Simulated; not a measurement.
# IrMn3N, r2SCAN: a self-consistent calculation at fixed positions

Program: an electronic-structure code (development build), plane waves with its own PAW datasets. The cell matches entry 1009040 of the Crystallography Open Database, at 0.972 times its volume per atom.

## Input

Lengths are in Å, energies in eV and positions fractional. Keys for the starting density, mixing and convergence are left out.

```yaml
crystal:
  lattice:
    - [3.875676, 0.0, 0.0]
    - [0.0, 3.875676, 0.0]
    - [0.0, 0.0, 3.875676]
  atoms:
    - { symbol: Ir, position: [0.0, 0.0, 0.0] }
    - { symbol: Mn, position: [0.0, 0.5, 0.5] }
    - { symbol: Mn, position: [0.5, 0.0, 0.5] }
    - { symbol: Mn, position: [0.5, 0.5, 0.0] }
    - { symbol: "N", position: [0.5, 0.5, 0.5] }
kpoints:
  mp_grid: { grid: [5, 5, 5], shift: [0.5, 0.5, 0.5] }
magnetization:
  spin_polarized: false
scf:
  occupations: { method: fermi_dirac, width: 0.0137 }
  lower_state_search: "off"
hamiltonian:
  pseudopotentials: { kind: paw }
  xc: r2scan
basis:
  ecutwfc: 500
```

## Result

- Free energy: -24044.3616 eV per cell, -4808.8723 eV per atom (its zero depends on the PAW datasets)
- Energy extrapolated to zero smearing: -24044.3604 eV per cell
- Valence electrons: 67
- k-points at the start of the run: 10
- Spin: not polarised

Electrons near each atom are the smooth valence density's integral over a sphere (radii in Å: Ir 1.40, Mn 1.40, N 1.02). The spheres may overlap, only waves up to 11 Å⁻¹ are summed, and the values aren't ionic charges.

| Atom | Electrons |
|---|---|
| Ir 1 | 15.93 |
| Mn 2 | 15.08 |
| Mn 3 | 15.08 |
| Mn 4 | 15.08 |
| N 5 | 5.22 |

Long-wave Fourier components of the smooth valence density, as its integral over the cell times exp(-iG·r), in electrons:

| h k l | d, Å | Re | Im |
|---|---|---|---|
| 0 0 1 | 3.876 | -3.48 | 0.00 |
| 0 1 0 | 3.876 | -3.48 | 0.00 |
| 1 0 0 | 3.876 | -3.48 | 0.00 |
| 0 1 1 | 2.740 | 2.27 | 0.00 |
| 0 1 -1 | 2.740 | 2.27 | 0.00 |
| 1 0 1 | 2.740 | 2.27 | 0.00 |
| 1 0 -1 | 2.740 | 2.27 | 0.00 |
| 1 1 0 | 2.740 | 2.27 | 0.00 |
| 1 -1 0 | 2.740 | 2.27 | 0.00 |
| 1 1 1 | 2.238 | 29.2 | 0.00 |
| 1 1 -1 | 2.238 | 29.2 | 0.00 |
| 1 -1 1 | 2.238 | 29.2 | 0.00 |
| 1 -1 -1 | 2.238 | 29.2 | 0.00 |
| 0 0 2 | 1.938 | 28.9 | 0.00 |

This state isn't known to be the ground state.
